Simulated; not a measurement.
# Li2Hg2, PBE with spin-orbit coupling: a self-consistent calculation at fixed positions

Program: an electronic-structure code (development build), plane waves with its own PAW datasets. The cell is strained, with displaced atoms. It was generated, and needn't be a real material.

## Input

Lengths are in Å, energies in eV and positions fractional. Keys for the starting density, mixing and convergence are left out.

```yaml
crystal:
  lattice:
    - [6.733151, -0.260641, -0.109442]
    - [-0.130321, 3.390584, -0.03366]
    - [-0.054721, -0.03366, 3.338162]
  atoms:
    - { symbol: Li, position: [0.256161, 0.467761, 0.48632] }
    - { symbol: Li, position: [0.746062, 0.513289, 0.51179] }
    - { symbol: Hg, position: [0.00219, 0.023162, 0.034392] }
    - { symbol: Hg, position: [0.496344, 0.023668, 0.023695] }
kpoints:
  mp_grid: { grid: [3, 5, 5], shift: [0.5, 0.0, 0.5] }
magnetization:
  noncollinear: true
  spin_orbit: true
scf:
  occupations: { method: fermi_dirac }
hamiltonian:
  pseudopotentials: { kind: paw_fr }
  xc: pbe
basis:
  ecutwfc: 420
```

## Result

- Free energy: -28119.1019 eV per cell, -7029.7755 eV per atom (its zero depends on the PAW datasets)
- Energy extrapolated to zero smearing: -28119.0846 eV per cell
- Valence electrons: 46
- k-points at the start of the run: 38
- Spin: spinor wavefunctions, with every site's spin moment under 0.01 μB

Electrons near each atom are the smooth valence density's integral over a sphere (radii in Å: Li 1.40, Hg 1.40). The spheres may overlap, only waves up to 11 Å⁻¹ are summed, and the values aren't ionic charges.

| Atom | Electrons |
|---|---|
| Li 1 | 2.72 |
| Li 2 | 2.66 |
| Hg 3 | 18.57 |
| Hg 4 | 18.57 |

Long-wave Fourier components of the smooth valence density, as its integral over the cell times exp(-iG·r), in electrons:

| h k l | d, Å | Re | Im |
|---|---|---|---|
| 1 0 0 | 6.715 | -0.16 | -0.66 |
| 0 1 0 | 3.382 | 23.2 | -4.28 |
| 2 0 0 | 3.358 | 23.3 | 0.30 |
| 0 0 1 | 3.336 | 22.7 | -4.97 |
| 1 -1 0 | 3.120 | 0.74 | -0.55 |
| 1 0 -1 | 3.029 | 0.35 | 0.38 |
| 1 0 1 | 2.948 | -0.40 | -1.26 |
| 1 1 0 | 2.931 | -0.46 | -0.42 |
| 2 -1 0 | 2.481 | 23.6 | 2.98 |
| 2 0 -1 | 2.408 | 22.8 | 3.74 |
| 0 1 -1 | 2.402 | 23.1 | 0.88 |
| 0 1 1 | 2.350 | 21.4 | -6.07 |
| 2 0 1 | 2.328 | 22.0 | -3.32 |
| 2 1 0 | 2.296 | 21.8 | -2.45 |

This state isn't known to be the ground state.
